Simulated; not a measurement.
# TeCu2Na2O6N, r2SCAN: a self-consistent calculation at fixed positions

Program: an electronic-structure code (development build), plane waves with its own PAW datasets. The cell is a crystal's, with a point defect. It was generated, and needn't be a real material.

## Input

Lengths are in Å, energies in eV and positions fractional. Keys for the starting density, mixing and convergence are left out.

```yaml
crystal:
  lattice:
    - [2.773714, 4.282023, -0.026633]
    - [2.856335, -4.336365, 0.036548]
    - [2.349336, 0.016819, -5.339847]
  atoms:
    - { symbol: Te, position: [0.021283, 0.002324, 0.982886] }
    - { symbol: Cu, position: [0.678098, 0.323056, 0.007951], spin: 1.0 }
    - { symbol: Cu, position: [0.347508, 0.659754, 0.016034], spin: 1.0 }
    - { symbol: Na, position: [0.207689, 0.850021, 0.503978] }
    - { symbol: Na, position: [0.804944, 0.174427, 0.507989] }
    - { symbol: O, position: [0.347057, 0.036598, 0.779737] }
    - { symbol: O, position: [0.977335, 0.655361, 0.193399] }
    - { symbol: O, position: [0.614029, 0.943614, 0.216019] }
    - { symbol: O, position: [0.03758, 0.367581, 0.784081] }
    - { symbol: O, position: [0.765398, 0.760871, 0.827063] }
    - { symbol: O, position: [0.25275, 0.275008, 0.163306] }
    - { symbol: "N", position: [0.478535, 0.453365, 0.667395] }
kpoints:
  mp_grid: { grid: [4, 4, 4], shift: [0.5, 0.5, 0.0] }
magnetization:
  spin_polarized: true
scf:
  occupations: { method: fermi_dirac }
hamiltonian:
  pseudopotentials: { kind: paw }
  xc: r2scan
total_charge: -2
basis:
  ecutwfc: 500
```

## Result

- Free energy: -26999.5341 eV per cell, -2249.9612 eV per atom (its zero depends on the PAW datasets)
- Energy extrapolated to zero smearing: -26999.4966 eV per cell
- Valence electrons: 115
- k-points at the start of the run: 32
- Spin: collinear
- Total spin moment of the cell: about 3.0 μB

Electrons near each atom are the smooth valence density's integral over a sphere (radii in Å: Te 1.40, Cu 1.40, Na 1.40, O 0.95, N 1.02). The spheres may overlap, only waves up to 11 Å⁻¹ are summed, and the values aren't ionic charges. The spin moments are the program's own, from other spheres that don't overlap.

| Atom | Electrons | Spin moment, μB |
|---|---|---|
| Te 1 | 15.77 | 0.00 |
| Cu 2 | 19.28 | 0.18 |
| Cu 3 | 19.55 | 0.15 |
| Na 4 | 8.66 | 0.00 |
| Na 5 | 8.55 | 0.00 |
| O 6 | 6.03 | 0.18 |
| O 7 | 5.89 | 0.03 |
| O 8 | 5.78 | 0.04 |
| O 9 | 5.83 | 0.18 |
| O 10 | 5.85 | 0.05 |
| O 11 | 5.81 | 0.03 |
| N 12 | 4.50 | 1.61 |

Long-wave Fourier components of the smooth valence density, as its integral over the cell times exp(-iG·r), in electrons:

| h k l | d, Å | Re | Im |
|---|---|---|---|
| 0 0 1 | 5.343 | 40.0 | 3.57 |
| 0 1 0 | 4.471 | 2.58 | -1.60 |
| 1 0 0 | 4.379 | -0.94 | -2.23 |
| 1 -1 0 | 4.308 | -9.41 | 0.05 |
| 0 1 1 | 4.205 | -6.77 | 0.52 |
| 1 0 1 | 4.174 | -5.70 | 0.72 |
| 1 -1 1 | 3.378 | 6.93 | 6.45 |
| 1 -1 -1 | 3.330 | 2.13 | -4.03 |
| 0 1 -1 | 2.968 | -13.6 | 0.48 |
| 1 0 -1 | 2.925 | -6.72 | -0.72 |
| 1 1 1 | 2.804 | 24.1 | 1.68 |
| 1 0 2 | 2.745 | -7.30 | 7.08 |
| 0 1 2 | 2.741 | -2.78 | 5.26 |
| 0 0 2 | 2.672 | 27.5 | -7.37 |

This state isn't known to be the ground state.
